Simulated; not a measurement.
# TbPb, PBE: a self-consistent calculation at fixed positions

Program: an electronic-structure code (development build), plane waves with its own PAW datasets. The cell is a known structure type with other elements put in, then strained and with its atoms displaced. It was generated, and needn't be a real material.

## Input

Lengths are in Å, energies in eV and positions fractional. Keys for the starting density, mixing and convergence are left out.

```yaml
crystal:
  lattice:
    - [-0.001172, 3.185606, 3.178745]
    - [3.182181, 0.001207, 3.176366]
    - [3.184, 3.185045, -0.000611]
  atoms:
    - { symbol: Tb, position: [0.023866, 0.9397, 0.052709] }
    - { symbol: Pb, position: [0.461946, 0.520296, 0.52129] }
kpoints:
  mp_grid: { grid: [5, 5, 5], shift: [0.0, 0.5, 0.0] }
magnetization:
  spin_polarized: false
scf:
  occupations: { method: fermi_dirac }
  lower_state_search: "off"
hamiltonian:
  pseudopotentials: { kind: paw }
  xc: pbe
basis:
  ecutwfc: 420
```

## Result

- Free energy: -21845.5313 eV per cell, -10922.7657 eV per atom (its zero depends on the PAW datasets)
- Energy extrapolated to zero smearing: -21845.1165 eV per cell
- Valence electrons: 33
- k-points at the start of the run: 63
- Spin: not polarised

Electrons near each atom are the smooth valence density's integral over a sphere (radii in Å: Tb 1.40, Pb 1.40). The spheres may overlap, only waves up to 11 Å⁻¹ are summed, and the values aren't ionic charges.

| Atom | Electrons |
|---|---|
| Tb 1 | 16.86 |
| Pb 2 | 12.20 |

Long-wave Fourier components of the smooth valence density, as its integral over the cell times exp(-iG·r), in electrons:

| h k l | d, Å | Re | Im |
|---|---|---|---|
| 1 0 0 | 3.676 | 4.37 | -4.15 |
| 0 0 1 | 3.675 | 3.62 | -3.13 |
| 1 1 1 | 3.674 | 4.20 | -1.16 |
| 0 1 0 | 3.672 | 3.38 | 6.10 |
| 1 0 1 | 3.185 | 18.6 | -4.75 |
| 0 1 1 | 3.184 | 19.8 | -1.48 |
| 1 1 0 | 3.178 | 19.6 | 3.62 |
| 1 1 2 | 2.252 | 13.2 | -4.58 |
| 1 -1 0 | 2.251 | 12.5 | -2.71 |
| 1 0 -1 | 2.250 | 13.6 | 3.49 |
| 2 1 1 | 2.250 | 13.7 | -1.15 |
| 0 1 -1 | 2.249 | 11.9 | 5.90 |
| 1 2 1 | 2.248 | 13.7 | 1.69 |
| 2 0 1 | 1.920 | 2.28 | -5.67 |

This state isn't known to be the ground state.
